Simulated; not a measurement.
# Na3Er, a composed functional: a self-consistent calculation at fixed positions

Program: an electronic-structure code (development build), plane waves with its own PAW datasets. The cell is a known structure type with other elements put in, then strained and with its atoms displaced. It was generated, and needn't be a real material.

## Input

Lengths are in Å, energies in eV and positions fractional. Keys for the starting density, mixing and convergence are left out.

```yaml
crystal:
  lattice:
    - [0.029358, 3.624897, 3.641559]
    - [3.622616, 0.028363, 3.642554]
    - [3.611471, 3.614747, 0.039508]
  atoms:
    - { symbol: Na, position: [0.549007, 0.49707, 0.48424] }
    - { symbol: Na, position: [0.755672, 0.756468, 0.751406] }
    - { symbol: Er, position: [0.985268, 0.041404, 0.004221] }
    - { symbol: Na, position: [0.23247, 0.221947, 0.322892] }
kpoints:
  mp_grid: { grid: [3, 3, 3], shift: [0, 0, 0] }
magnetization:
  spin_polarized: false
scf:
  occupations: { method: fermi_dirac }
hamiltonian:
  pseudopotentials: { kind: paw }
  xc:
    exchange: pbe
    correlation: pbe
    exx: { coeff: 0.478, omega: 0.159 }
basis:
  ecutwfc: 420
```

## Result

The hybrid ran on the mesh above. Its free energy and density were then corrected to a 4×4×4 mesh, by adding the change that a PBE run showed between the two meshes.

- Free energy: -16541.4799 eV per cell, -4135.3700 eV per atom (its zero depends on the PAW datasets)
- Valence electrons: 49
- k-points at the start of the run: 14
- Spin: not polarised

Electrons near each atom are the smooth valence density's integral over a sphere (radii in Å: Na 1.40, Er 1.40). The spheres may overlap, only waves up to 11 Å⁻¹ are summed, and the values aren't ionic charges.

| Atom | Electrons |
|---|---|
| Na 1 | 8.46 |
| Na 2 | 8.50 |
| Er 3 | 20.07 |
| Na 4 | 8.50 |

Long-wave Fourier components of the smooth valence density, as its integral over the cell times exp(-iG·r), in electrons:

| h k l | d, Å | Re | Im |
|---|---|---|---|
| 1 1 1 | 4.206 | 10.2 | -2.00 |
| 0 1 0 | 4.162 | 10.8 | -4.44 |
| 1 0 0 | 4.161 | 11.1 | 3.88 |
| 0 0 1 | 4.145 | 6.51 | -0.42 |
| 1 1 0 | 3.622 | 8.87 | -6.16 |
| 1 0 1 | 3.606 | 9.31 | 2.31 |
| 0 1 1 | 3.602 | 8.64 | -1.40 |
| 2 1 1 | 2.569 | 30.9 | -5.42 |
| 1 2 1 | 2.568 | 30.3 | -7.64 |
| 1 1 2 | 2.555 | 30.1 | -7.65 |
| 1 -1 0 | 2.542 | 30.4 | 2.21 |
| 0 1 -1 | 2.542 | 30.0 | -0.12 |
| 1 0 -1 | 2.540 | 30.0 | 2.25 |
| 2 2 1 | 2.196 | 7.35 | -1.53 |

This state isn't known to be the ground state.
